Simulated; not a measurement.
# Fe2In4S8, PBE: a self-consistent calculation at fixed positions

Program: an electronic-structure code (development build), plane waves with its own PAW datasets. The cell is a known structure type with other elements put in, then strained and with its atoms displaced. It was generated, and needn't be a real material.

## Input

Lengths are in Å, energies in eV and positions fractional. Keys for the starting density, mixing and convergence are left out.

```yaml
crystal:
  lattice:
    - [0.123264, 5.557176, 5.41445]
    - [5.427151, 0.020332, 5.517382]
    - [5.397232, 5.630189, 0.050251]
  atoms:
    - { symbol: Fe, position: [0.001148, 0.003335, 0.019958] }
    - { symbol: Fe, position: [0.264426, 0.298263, 0.224399] }
    - { symbol: In, position: [0.61806, 0.573414, 0.643273] }
    - { symbol: In, position: [0.130717, 0.63321, 0.615571] }
    - { symbol: In, position: [0.653887, 0.612052, 0.125146] }
    - { symbol: In, position: [0.669869, 0.064364, 0.633947] }
    - { symbol: S, position: [0.417109, 0.348921, 0.356398] }
    - { symbol: S, position: [0.391028, 0.858164, 0.879865] }
    - { symbol: S, position: [0.366511, 0.339441, 0.872464] }
    - { symbol: S, position: [0.887751, 0.415448, 0.848752] }
    - { symbol: S, position: [0.854267, 0.396252, 0.359587] }
    - { symbol: S, position: [0.855062, 0.844507, 0.871114] }
    - { symbol: S, position: [0.39223, 0.830984, 0.369383] }
    - { symbol: S, position: [0.848997, 0.85826, 0.43328] }
kpoints:
  mp_grid: { grid: [3, 3, 3], shift: [0.5, 0.5, 0.5] }
magnetization:
  spin_polarized: false
scf:
  occupations: { method: fermi_dirac }
  lower_state_search: "off"
hamiltonian:
  pseudopotentials: { kind: paw }
  xc: pbe
basis:
  ecutwfc: 420
```

## Result

- Free energy: -38568.3170 eV per cell, -2754.8798 eV per atom (its zero depends on the PAW datasets)
- Energy extrapolated to zero smearing: -38567.9527 eV per cell
- Valence electrons: 132
- k-points at the start of the run: 14
- Spin: not polarised

Electrons near each atom are the smooth valence density's integral over a sphere (radii in Å: Fe 1.40, In 1.40, S 1.32). The spheres may overlap, only waves up to 11 Å⁻¹ are summed, and the values aren't ionic charges.

| Atom | Electrons |
|---|---|
| Fe 1 | 14.99 |
| Fe 2 | 15.35 |
| In 3 | 11.34 |
| In 4 | 11.48 |
| In 5 | 11.62 |
| In 6 | 11.68 |
| S 7 | 5.29 |
| S 8 | 5.24 |
| S 9 | 5.28 |
| S 10 | 5.31 |
| S 11 | 5.35 |
| S 12 | 5.49 |
| S 13 | 5.29 |
| S 14 | 5.47 |

Long-wave Fourier components of the smooth valence density, as its integral over the cell times exp(-iG·r), in electrons:

| h k l | d, Å | Re | Im |
|---|---|---|---|
| 1 1 1 | 6.376 | -4.65 | -6.02 |
| 0 1 0 | 6.344 | -7.78 | 4.29 |
| 0 0 1 | 6.293 | 1.25 | 1.50 |
| 1 0 0 | 6.183 | -1.69 | 6.19 |
| 1 0 1 | 5.583 | -2.98 | -2.29 |
| 1 1 0 | 5.439 | -0.58 | 5.37 |
| 0 1 1 | 5.348 | -3.54 | -0.17 |
| 0 1 -1 | 3.915 | 24.9 | -7.59 |
| 1 1 2 | 3.896 | 25.9 | -4.56 |
| 2 1 1 | 3.877 | 24.8 | -13.2 |
| 1 2 1 | 3.869 | 26.6 | -19.1 |
| 1 -1 0 | 3.829 | 26.6 | 1.79 |
| 1 0 -1 | 3.760 | 24.7 | -4.04 |
| 1 0 2 | 3.361 | 24.4 | 13.6 |

This state isn't known to be the ground state.
